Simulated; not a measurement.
# Ba4Zr4F24, a composed functional: a self-consistent calculation at fixed positions

Program: an electronic-structure code (development build), plane waves with its own PAW datasets. The cell is strained, with displaced atoms. It was generated, and needn't be a real material.

## Input

Lengths are in Å, energies in eV and positions fractional. Keys for the starting density, mixing and convergence are left out.

```yaml
crystal:
  lattice:
    - [3.856205, 5.672123, 0.017224]
    - [3.824014, -5.667068, -5.513546]
    - [-3.844094, 5.647217, -5.507084]
  atoms:
    - { symbol: Ba, position: [0.257302, 0.155449, 0.404694] }
    - { symbol: Ba, position: [0.250455, 0.65391, 0.900976] }
    - { symbol: Ba, position: [0.753963, 0.346917, 0.097593] }
    - { symbol: Ba, position: [0.753549, 0.848779, 0.597528] }
    - { symbol: Zr, position: [0.257513, 0.623593, 0.373125] }
    - { symbol: Zr, position: [0.251935, 0.124276, 0.873052] }
    - { symbol: Zr, position: [0.755298, 0.87219, 0.121009] }
    - { symbol: Zr, position: [0.752515, 0.379791, 0.626179] }
    - { symbol: F, position: [0.427217, 0.705219, 0.134209] }
    - { symbol: F, position: [0.429207, 0.210438, 0.640122] }
    - { symbol: F, position: [0.077263, 0.39514, 0.454412] }
    - { symbol: F, position: [0.069612, 0.889051, 0.959083] }
    - { symbol: F, position: [0.566725, 0.793012, 0.361468] }
    - { symbol: F, position: [0.568033, 0.286362, 0.85901] }
    - { symbol: F, position: [0.925057, 0.107053, 0.0388] }
    - { symbol: F, position: [0.927577, 0.614625, 0.547209] }
    - { symbol: F, position: [0.682333, 0.342361, 0.4136] }
    - { symbol: F, position: [0.680289, 0.843005, 0.915747] }
    - { symbol: F, position: [0.818881, 0.658329, 0.096888] }
    - { symbol: F, position: [0.820662, 0.164446, 0.591036] }
    - { symbol: F, position: [0.927952, 0.963305, 0.289384] }
    - { symbol: F, position: [0.927578, 0.461232, 0.787568] }
    - { symbol: F, position: [0.576424, 0.036611, 0.214859] }
    - { symbol: F, position: [0.576393, 0.536848, 0.714819] }
    - { symbol: F, position: [0.328015, 0.160715, 0.085593] }
    - { symbol: F, position: [0.320885, 0.659761, 0.586564] }
    - { symbol: F, position: [0.178951, 0.836935, 0.411908] }
    - { symbol: F, position: [0.177397, 0.341745, 0.909975] }
    - { symbol: F, position: [0.069722, 0.535191, 0.212808] }
    - { symbol: F, position: [0.072754, 0.037277, 0.717776] }
    - { symbol: F, position: [0.424245, 0.465147, 0.289263] }
    - { symbol: F, position: [0.422441, 0.966891, 0.790186] }
kpoints:
  mp_grid: { grid: [3, 2, 2], shift: [0.5, 0.5, 0.5] }
magnetization:
  spin_polarized: false
scf:
  occupations: { method: fermi_dirac }
  lower_state_search: "off"
hamiltonian:
  pseudopotentials: { kind: paw }
  xc:
    exchange: { pbe: { weight: 1.0, kappa: 0.714, mu: 0.1231 } }
    correlation: lyp
basis:
  ecutwfc: 420
```

## Result

- Free energy: -59109.4873 eV per cell, -1847.1715 eV per atom (its zero depends on the PAW datasets)
- Energy extrapolated to zero smearing: -59109.4873 eV per cell
- Valence electrons: 256
- k-points at the start of the run: 6
- Spin: not polarised

Electrons near each atom are the smooth valence density's integral over a sphere (radii in Å: Ba 1.40, Zr 1.40, F 0.96). The spheres may overlap, only waves up to 11 Å⁻¹ are summed, and the values aren't ionic charges.

| Atom | Electrons |
|---|---|
| Ba 1 | 7.33 |
| Ba 2 | 7.34 |
| Ba 3 | 7.33 |
| Ba 4 | 7.33 |
| Zr 5 | 10.40 |
| Zr 6 | 10.40 |
| Zr 7 | 10.34 |
| Zr 8 | 10.37 |
| F 9 | 6.73 |
| F 10 | 6.74 |
| F 11 | 6.74 |
| F 12 | 6.74 |
| F 13 | 6.74 |
| F 14 | 6.74 |
| F 15 | 6.74 |
| F 16 | 6.73 |
| F 17 | 6.74 |
| F 18 | 6.75 |
| F 19 | 6.73 |
| F 20 | 6.73 |
| F 21 | 6.72 |
| F 22 | 6.74 |
| F 23 | 6.72 |
| F 24 | 6.74 |
| F 25 | 6.73 |
| F 26 | 6.74 |
| F 27 | 6.73 |
| F 28 | 6.72 |
| F 29 | 6.72 |
| F 30 | 6.74 |
| F 31 | 6.75 |
| F 32 | 6.75 |

Long-wave Fourier components of the smooth valence density, as its integral over the cell times exp(-iG·r), in electrons:

| h k l | d, Å | Re | Im |
|---|---|---|---|
| 0 0 1 | 8.328 | 0.44 | 0.61 |
| 0 1 0 | 8.320 | -0.65 | 0.21 |
| 1 0 0 | 6.374 | -0.12 | 0.02 |
| 0 1 -1 | 6.351 | 0.22 | -0.87 |
| 1 -1 0 | 5.793 | -0.19 | -0.39 |
| 1 0 1 | 5.768 | 0.66 | 0.88 |
| 1 -1 1 | 5.665 | 43.0 | 0.33 |
| 0 1 1 | 5.510 | 42.6 | 0.64 |
| 1 0 -1 | 4.564 | 0.18 | 0.06 |
| 1 1 0 | 4.549 | -0.17 | 1.07 |
| 1 -1 -1 | 4.179 | -3.51 | 0.17 |
| 0 0 2 | 4.164 | 1.79 | 0.77 |
| 0 2 0 | 4.160 | -0.28 | -0.29 |
| 1 1 1 | 4.158 | 2.12 | 0.10 |

This state isn't known to be the ground state.
